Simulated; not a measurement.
# Cd2P2S6, PBE: a self-consistent calculation at fixed positions

Program: an electronic-structure code (development build), plane waves with its own PAW datasets. The cell matches entry 2101404 of the Crystallography Open Database, at 1.000 times its volume per atom.

## Input

Lengths are in Å, energies in eV and positions fractional. Keys for the starting density, mixing and convergence are left out.

```yaml
crystal:
  lattice:
    - [3.111999, 5.390138, 0.0]
    - [-3.111999, 5.390138, 0.0]
    - [-3.111999, 1.796709, 6.496667]
  atoms:
    - { symbol: Cd, position: [0.3291, 0.3418, 0.9873] }
    - { symbol: Cd, position: [0.67128, 0.65744, 0.01394] }
    - { symbol: P, position: [0.0567, 0.8866, 0.17] }
    - { symbol: P, position: [0.9424, 0.1152, 0.8271] }
    - { symbol: S, position: [0.7651, 0.1362, 0.2603] }
    - { symbol: S, position: [0.0987, 0.5048, 0.2603] }
    - { symbol: S, position: [0.3965, 0.8384, 0.2603] }
    - { symbol: S, position: [0.2303, 0.8648, 0.7413] }
    - { symbol: S, position: [0.9049, 0.489, 0.7413] }
    - { symbol: S, position: [0.6061, 0.1636, 0.7413] }
kpoints:
  mp_grid: { grid: [4, 4, 3], shift: [0.0, 0.5, 0.5] }
magnetization:
  spin_polarized: false
scf:
  occupations: { method: fermi_dirac }
  lower_state_search: "off"
hamiltonian:
  pseudopotentials: { kind: paw }
  xc: pbe
basis:
  ecutwfc: 420
```

## Result

- Free energy: -23436.6467 eV per cell, -2343.6647 eV per atom (its zero depends on the PAW datasets)
- Energy extrapolated to zero smearing: -23436.6467 eV per cell
- Valence electrons: 86
- k-points at the start of the run: 24
- Spin: not polarised

Electrons near each atom are the smooth valence density's integral over a sphere (radii in Å: Cd 1.40, P 1.39, S 1.32). The spheres may overlap, only waves up to 11 Å⁻¹ are summed, and the values aren't ionic charges.

| Atom | Electrons |
|---|---|
| Cd 1 | 18.65 |
| Cd 2 | 18.64 |
| P 3 | 5.42 |
| P 4 | 5.56 |
| S 5 | 5.41 |
| S 6 | 5.41 |
| S 7 | 5.41 |
| S 8 | 5.44 |
| S 9 | 5.44 |
| S 10 | 5.44 |

Long-wave Fourier components of the smooth valence density, as its integral over the cell times exp(-iG·r), in electrons:

| h k l | d, Å | Re | Im |
|---|---|---|---|
| 0 0 1 | 6.497 | 37.8 | -0.10 |
| 0 1 1 | 5.195 | -8.65 | 0.04 |
| 1 0 0 | 5.195 | -8.66 | 0.03 |
| 1 1 0 | 5.195 | -8.66 | -0.03 |
| 0 1 0 | 4.717 | -11.9 | -0.29 |
| 1 0 -1 | 4.717 | -11.9 | -0.30 |
| 1 1 1 | 4.717 | -11.9 | 0.30 |
| 1 1 -1 | 3.615 | -12.7 | -0.26 |
| 0 1 2 | 3.615 | -12.6 | 0.26 |
| 1 0 1 | 3.615 | -12.7 | 0.26 |
| 0 0 2 | 3.248 | 8.33 | -0.08 |
| 0 1 -1 | 3.159 | -18.8 | -0.10 |
| 1 0 -2 | 3.159 | -18.8 | -0.10 |
| 1 1 2 | 3.159 | -18.8 | 0.10 |

This state isn't known to be the ground state.
